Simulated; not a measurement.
# K2CdSe2O6, r2SCAN with spin-orbit coupling: a self-consistent calculation at fixed positions

Program: an electronic-structure code (development build), plane waves with its own PAW datasets. The cell is strained, with displaced atoms. It was generated, and needn't be a real material.

## Input

Lengths are in Å, energies in eV and positions fractional. Keys for the starting density, mixing and convergence are left out.

```yaml
crystal:
  lattice:
    - [5.614988, -0.036187, -0.009094]
    - [-2.838833, 5.02913, 0.010177]
    - [0.010812, -3.33348, 6.319523]
  atoms:
    - { symbol: K, position: [0.815933, 0.660798, 0.403945] }
    - { symbol: K, position: [0.182424, 0.403276, 0.583498] }
    - { symbol: Cd, position: [0.0279, 0.012686, 0.017199] }
    - { symbol: Se, position: [0.650054, 0.265438, 0.856919] }
    - { symbol: Se, position: [0.366512, 0.750162, 0.144361] }
    - { symbol: O, position: [0.739449, 0.026883, 0.764026] }
    - { symbol: O, position: [0.792919, 0.507887, 0.74862] }
    - { symbol: O, position: [0.274212, 0.993007, 0.745197] }
    - { symbol: O, position: [0.262743, 0.021697, 0.260814] }
    - { symbol: O, position: [0.718937, 0.997891, 0.249102] }
    - { symbol: O, position: [0.275204, 0.506412, 0.22715] }
kpoints:
  mp_grid: { grid: [4, 4, 3], shift: [0.5, 0.0, 0.5] }
magnetization:
  noncollinear: true
  spin_orbit: true
scf:
  occupations: { method: fermi_dirac }
hamiltonian:
  pseudopotentials: { kind: paw_fr }
  xc: r2scan
basis:
  ecutwfc: 500
```

## Result

- Free energy: -25703.6743 eV per cell, -2336.6977 eV per atom (its zero depends on the PAW datasets)
- Energy extrapolated to zero smearing: -25703.6743 eV per cell
- Valence electrons: 106
- k-points at the start of the run: 24
- Spin: spinor wavefunctions, with every site's spin moment under 0.01 μB

Electrons near each atom are the smooth valence density's integral over a sphere (radii in Å: K 1.40, Cd 1.40, Se 1.40, O 0.95). The spheres may overlap, only waves up to 11 Å⁻¹ are summed, and the values aren't ionic charges.

| Atom | Electrons |
|---|---|
| K 1 | 7.83 |
| K 2 | 7.85 |
| Cd 3 | 18.65 |
| Se 4 | 16.93 |
| Se 5 | 16.96 |
| O 6 | 5.89 |
| O 7 | 5.73 |
| O 8 | 5.67 |
| O 9 | 5.69 |
| O 10 | 5.78 |
| O 11 | 5.90 |

Long-wave Fourier components of the smooth valence density, as its integral over the cell times exp(-iG·r), in electrons:

| h k l | d, Å | Re | Im |
|---|---|---|---|
| 0 0 1 | 6.323 | 23.3 | -2.39 |
| 0 1 -1 | 4.842 | -2.83 | 0.95 |
| 1 -1 0 | 4.771 | -1.53 | -0.62 |
| 1 0 0 | 4.717 | 3.38 | -2.19 |
| 0 1 0 | 4.435 | 16.6 | -0.26 |
| 1 -1 1 | 4.364 | 17.3 | -7.51 |
| 1 0 -1 | 4.337 | 21.0 | -3.31 |
| 0 1 -2 | 3.441 | -13.8 | -0.10 |
| 1 -1 -1 | 3.423 | -15.5 | 5.23 |
| 1 0 1 | 3.395 | -16.7 | -0.17 |
| 0 0 2 | 3.162 | -14.3 | -2.86 |
| 0 1 1 | 3.028 | 38.2 | -5.01 |
| 1 -1 2 | 3.000 | 43.4 | -1.51 |
| 1 0 -2 | 2.996 | 45.7 | -1.22 |

This state isn't known to be the ground state.
